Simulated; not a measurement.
# In2Li2O4, a composed functional: a self-consistent calculation at fixed positions

Program: an electronic-structure code (development build), plane waves with its own PAW datasets. The cell matches entry 1538284 of the Crystallography Open Database, at 1.024 times its volume per atom.

## Input

Lengths are in Å, energies in eV and positions fractional. Keys for the starting density, mixing and convergence are left out.

```yaml
crystal:
  lattice:
    - [-2.20667172, 2.20667172, 4.71173305]
    - [2.20667172, -2.20667172, 4.71173305]
    - [2.20667172, 2.20667172, -4.71173305]
  atoms:
    - { symbol: In, position: [0.0, 0.0, 0.0] }
    - { symbol: In, position: [0.75, 0.25, 0.5] }
    - { symbol: Li, position: [0.5, 0.5, 0.0] }
    - { symbol: Li, position: [0.25, 0.75, 0.5] }
    - { symbol: O, position: [0.25, 0.25, 0.0] }
    - { symbol: O, position: [0.0, 0.5, 0.5] }
    - { symbol: O, position: [0.5, 0.0, 0.5] }
    - { symbol: O, position: [0.75, 0.75, 0.0] }
kpoints:
  mp_grid: { grid: [5, 5, 6], shift: [0.0, 0.0, 0.5] }
magnetization:
  spin_polarized: false
scf:
  occupations: { method: fermi_dirac, width: 0.0142 }
  lower_state_search: "off"
hamiltonian:
  pseudopotentials: { kind: paw }
  xc: { exchange: r2scan, correlation: pbe }
basis:
  ecutwfc: 500
```

## Result

- Free energy: -13912.7826 eV per cell, -1739.0978 eV per atom (its zero depends on the PAW datasets)
- Energy extrapolated to zero smearing: -13912.7826 eV per cell
- Valence electrons: 56
- k-points at the start of the run: 45
- Spin: not polarised

Electrons near each atom are the smooth valence density's integral over a sphere (radii in Å: In 1.40, Li 1.40, O 0.95). The spheres may overlap, only waves up to 11 Å⁻¹ are summed, and the values aren't ionic charges.

| Atom | Electrons |
|---|---|
| In 1 | 11.42 |
| In 2 | 11.42 |
| Li 3 | 2.93 |
| Li 4 | 2.93 |
| O 5 | 5.68 |
| O 6 | 5.68 |
| O 7 | 5.68 |
| O 8 | 5.68 |

Long-wave Fourier components of the smooth valence density, as its integral over the cell times exp(-iG·r), in electrons:

| h k l | d, Å | Re | Im |
|---|---|---|---|
| 0 1 0 | 3.997 | 6.96 | -6.96 |
| 0 1 -1 | 3.997 | 6.96 | 6.96 |
| 1 0 0 | 3.997 | 6.96 | 6.96 |
| 1 0 -1 | 3.997 | 6.96 | -6.96 |
| 0 2 -1 | 2.602 | 0.32 | 0.00 |
| 1 1 0 | 2.602 | 0.32 | 0.00 |
| 1 1 -2 | 2.602 | 0.32 | 0.00 |
| 2 0 -1 | 2.602 | 0.32 | 0.00 |
| 1 2 -2 | 2.559 | 4.76 | -4.76 |
| 1 2 -1 | 2.559 | 4.76 | 4.76 |
| 2 1 -2 | 2.559 | 4.76 | 4.76 |
| 2 1 -1 | 2.559 | 4.76 | -4.76 |
| 2 2 -2 | 2.356 | 30.1 | 0.00 |
| 1 -1 1 | 2.207 | 28.0 | 0.00 |

This state isn't known to be the ground state.
